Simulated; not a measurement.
# Cl6Ru2, PBE: a self-consistent calculation at fixed positions

Program: an electronic-structure code (development build), plane waves with its own PAW datasets. The cell is strained, with displaced atoms. It was generated, and needn't be a real material.

## Input

Lengths are in Å, energies in eV and positions fractional. Keys for the starting density, mixing and convergence are left out.

```yaml
crystal:
  lattice:
    - [5.880664, 0.02546, 0.030136]
    - [-2.918283, 5.275974, -0.026906]
    - [0.027814, -0.012616, 5.561141]
  atoms:
    - { symbol: Cl, position: [0.360223, 0.989059, 0.292454] }
    - { symbol: Cl, position: [0.304043, 0.317163, 0.755574] }
    - { symbol: Cl, position: [0.005574, 0.302948, 0.283425] }
    - { symbol: Cl, position: [0.680174, 0.036608, 0.738168] }
    - { symbol: Cl, position: [0.698531, 0.693959, 0.277348] }
    - { symbol: Cl, position: [0.053755, 0.709451, 0.752322] }
    - { symbol: Ru, position: [0.998786, 0.959082, 0.99353], spin: 2, spin_axis: [0.15667, 0.48728, -0.85908] }
    - { symbol: Ru, position: [0.953112, 0.955954, 0.484069], spin: 2, spin_axis: [-0.80019, 0.26757, -0.53674] }
kpoints:
  mp_grid: { grid: [4, 4, 3], shift: [0.0, 0.5, 0.5] }
magnetization:
  noncollinear: true
  spin_orbit: false
scf:
  occupations: { method: fermi_dirac }
hamiltonian:
  pseudopotentials: { kind: paw }
  xc: pbe
basis:
  ecutwfc: 420
```

## Result

- Free energy: -18235.7764 eV per cell, -2279.4720 eV per atom (its zero depends on the PAW datasets)
- Energy extrapolated to zero smearing: -18235.6944 eV per cell
- Valence electrons: 74
- k-points at the start of the run: 24
- Spin: spinor wavefunctions, with every site's spin moment under 0.01 μB

Electrons near each atom are the smooth valence density's integral over a sphere (radii in Å: Cl 1.28, Ru 1.40). The spheres may overlap, only waves up to 11 Å⁻¹ are summed, and the values aren't ionic charges.

| Atom | Electrons |
|---|---|
| Cl 1 | 6.13 |
| Cl 2 | 6.19 |
| Cl 3 | 6.25 |
| Cl 4 | 6.18 |
| Cl 5 | 6.70 |
| Cl 6 | 6.38 |
| Ru 7 | 15.19 |
| Ru 8 | 15.72 |

Long-wave Fourier components of the smooth valence density, as the integral over the cell of the density times exp(-iG·r), in electrons:

| h k l | d, Å | Re | Im |
|---|---|---|---|
| 0 0 1 | 5.561 | -3.71 | -0.38 |
| 0 1 0 | 5.288 | 29.1 | 6.25 |
| 1 0 0 | 5.158 | 26.9 | 2.60 |
| 1 -1 0 | 5.121 | 24.9 | -1.68 |
| 0 1 -1 | 3.841 | -2.20 | 0.58 |
| 0 1 1 | 3.824 | 0.34 | -0.80 |
| 1 0 1 | 3.794 | 3.40 | -3.50 |
| 1 -1 1 | 3.788 | 1.25 | -4.88 |
| 1 0 -1 | 3.769 | -1.89 | -3.39 |
| 1 -1 -1 | 3.746 | -0.52 | -1.75 |
| 1 1 0 | 3.035 | 8.38 | 8.79 |
| 1 -2 0 | 3.013 | 4.38 | -6.92 |
| 2 -1 0 | 2.940 | 10.9 | 2.18 |
| 0 0 2 | 2.780 | -0.07 | 6.31 |

This state isn't known to be the ground state.
